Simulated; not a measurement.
# YbBi2Mg2, LDA +U: a self-consistent calculation at fixed positions

Program: an electronic-structure code (development build), plane waves with its own PAW datasets. The cell is strained, with displaced atoms. It was generated, and needn't be a real material.

## Input

Lengths are in Å, energies in eV and positions fractional. Keys for the starting density, mixing and convergence are left out.

```yaml
crystal:
  lattice:
    - [2.356492, 4.186437, 0.100905]
    - [-2.279839, 4.142181, 0.095653]
    - [0.008498, 0.18359, 7.781762]
  atoms:
    - { symbol: Yb, position: [0.947406, 0.002095, 0.99674] }
    - { symbol: Bi, position: [0.639326, 0.732787, 0.238178] }
    - { symbol: Bi, position: [0.324914, 0.390672, 0.74948] }
    - { symbol: Mg, position: [0.650911, 0.688563, 0.645831] }
    - { symbol: Mg, position: [0.294784, 0.367395, 0.311638] }
kpoints:
  mp_grid: { grid: [5, 5, 3], shift: [0.5, 0.5, 0.0] }
magnetization:
  spin_polarized: false
scf:
  occupations: { method: fermi_dirac, width: 0.0297 }
hamiltonian:
  pseudopotentials: { kind: paw }
  xc: lda
  hubbard:
    projectors: all-electron-ortho-atomic
    sites: [{ species: Yb, l: f, u_eff: 6.18 }]
basis:
  ecutwfc: 420
```

## Result

- Free energy: -41537.4892 eV per cell, -8307.4978 eV per atom (its zero depends on the PAW datasets)
- Energy extrapolated to zero smearing: -41537.4892 eV per cell
- Valence electrons: 74
- k-points at the start of the run: 38
- Spin: not polarised

Electrons near each atom are the smooth valence density's integral over a sphere (radii in Å: Yb 1.40, Bi 1.40, Mg 1.40). The spheres may overlap, only waves up to 11 Å⁻¹ are summed, and the values aren't ionic charges.

| Atom | Electrons |
|---|---|
| Yb 1 | 22.10 |
| Bi 2 | 13.13 |
| Bi 3 | 13.08 |
| Mg 4 | 8.90 |
| Mg 5 | 8.96 |

Eigenvalues of the Hubbard occupation matrices (for one spin):

- Yb 1 4f: 1.00 1.00 1.00 1.00 1.00 1.00 1.00

Long-wave Fourier components of the smooth valence density, as its integral over the cell times exp(-iG·r), in electrons:

| h k l | d, Å | Re | Im |
|---|---|---|---|
| 0 0 1 | 7.775 | 14.1 | -0.70 |
| 1 1 0 | 4.160 | 0.19 | 8.82 |
| 1 0 0 | 4.082 | -0.22 | 3.75 |
| 0 1 0 | 4.018 | 1.61 | 4.98 |
| 0 0 2 | 3.888 | -8.94 | -2.89 |
| 1 1 1 | 3.742 | 15.6 | 12.3 |
| 1 0 1 | 3.651 | 24.4 | 6.05 |
| 0 1 1 | 3.601 | 26.3 | -5.17 |
| 1 1 -1 | 3.598 | 25.7 | 1.24 |
| 1 0 -1 | 3.578 | 16.2 | 4.90 |
| 0 1 -1 | 3.539 | 17.1 | 1.75 |
| 1 1 2 | 2.910 | 15.1 | 2.79 |
| 1 0 2 | 2.850 | 36.3 | 13.4 |
| 0 1 2 | 2.824 | 37.2 | -0.73 |

This state isn't known to be the ground state.
